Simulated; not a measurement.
# KRh2P2, LDA: a self-consistent calculation at fixed positions

Program: an electronic-structure code (development build), plane waves with its own PAW datasets. The cell is strained, with displaced atoms. It was generated, and needn't be a real material.

## Input

Lengths are in Å, energies in eV and positions fractional. Keys for the starting density, mixing and convergence are left out.

```yaml
crystal:
  lattice:
    - [-0.005957, 3.949919, 0.005487]
    - [3.954109, -0.005957, -0.003783]
    - [1.9804, 1.962809, -6.6674]
  atoms:
    - { symbol: K, position: [0.001499, 0.003614, 0.000112] }
    - { symbol: Rh, position: [0.747114, 0.236323, 0.493724] }
    - { symbol: Rh, position: [0.27468, 0.750172, 0.496357] }
    - { symbol: P, position: [0.3608, 0.378362, 0.287133] }
    - { symbol: P, position: [0.639874, 0.662405, 0.713735] }
kpoints:
  mp_grid: { grid: [5, 5, 3], shift: [0.0, 0.0, 0.0] }
magnetization:
  spin_polarized: false
scf:
  occupations: { method: gaussian, width: 0.0953 }
  lower_state_search: "off"
hamiltonian:
  pseudopotentials: { kind: paw }
  xc: lda
basis:
  ecutwfc: 420
```

## Result

- Free energy: -15508.5076 eV per cell, -3101.7015 eV per atom (its zero depends on the PAW datasets)
- Energy extrapolated to zero smearing: -15508.5017 eV per cell
- Valence electrons: 53
- k-points at the start of the run: 38
- Spin: not polarised

Electrons near each atom are the smooth valence density's integral over a sphere (radii in Å: K 1.40, Rh 1.40, P 1.39). The spheres may overlap, only waves up to 11 Å⁻¹ are summed, and the values aren't ionic charges.

| Atom | Electrons |
|---|---|
| K 1 | 7.84 |
| Rh 2 | 16.40 |
| Rh 3 | 16.40 |
| P 4 | 4.68 |
| P 5 | 4.60 |

Long-wave Fourier components of the smooth valence density, as its integral over the cell times exp(-iG·r), in electrons:

| h k l | d, Å | Re | Im |
|---|---|---|---|
| 0 0 1 | 6.668 | -24.8 | -0.96 |
| 0 1 1 | 3.793 | 1.52 | 0.18 |
| 1 0 0 | 3.790 | 0.48 | 0.10 |
| 0 1 0 | 3.789 | 3.85 | 0.32 |
| 1 0 1 | 3.784 | 5.25 | -0.13 |
| 0 0 2 | 3.334 | 24.6 | 1.45 |
| 0 1 2 | 2.957 | 9.17 | -0.38 |
| 1 0 -1 | 2.957 | 9.55 | -0.21 |
| 0 1 -1 | 2.952 | 7.12 | -0.49 |
| 1 0 2 | 2.949 | 5.74 | -0.06 |
| 1 -1 0 | 2.799 | -12.3 | 2.69 |
| 1 1 1 | 2.790 | -12.2 | -0.67 |
| 1 -1 -1 | 2.584 | 22.2 | -2.65 |
| 1 -1 1 | 2.578 | 22.2 | -1.52 |

This state isn't known to be the ground state.
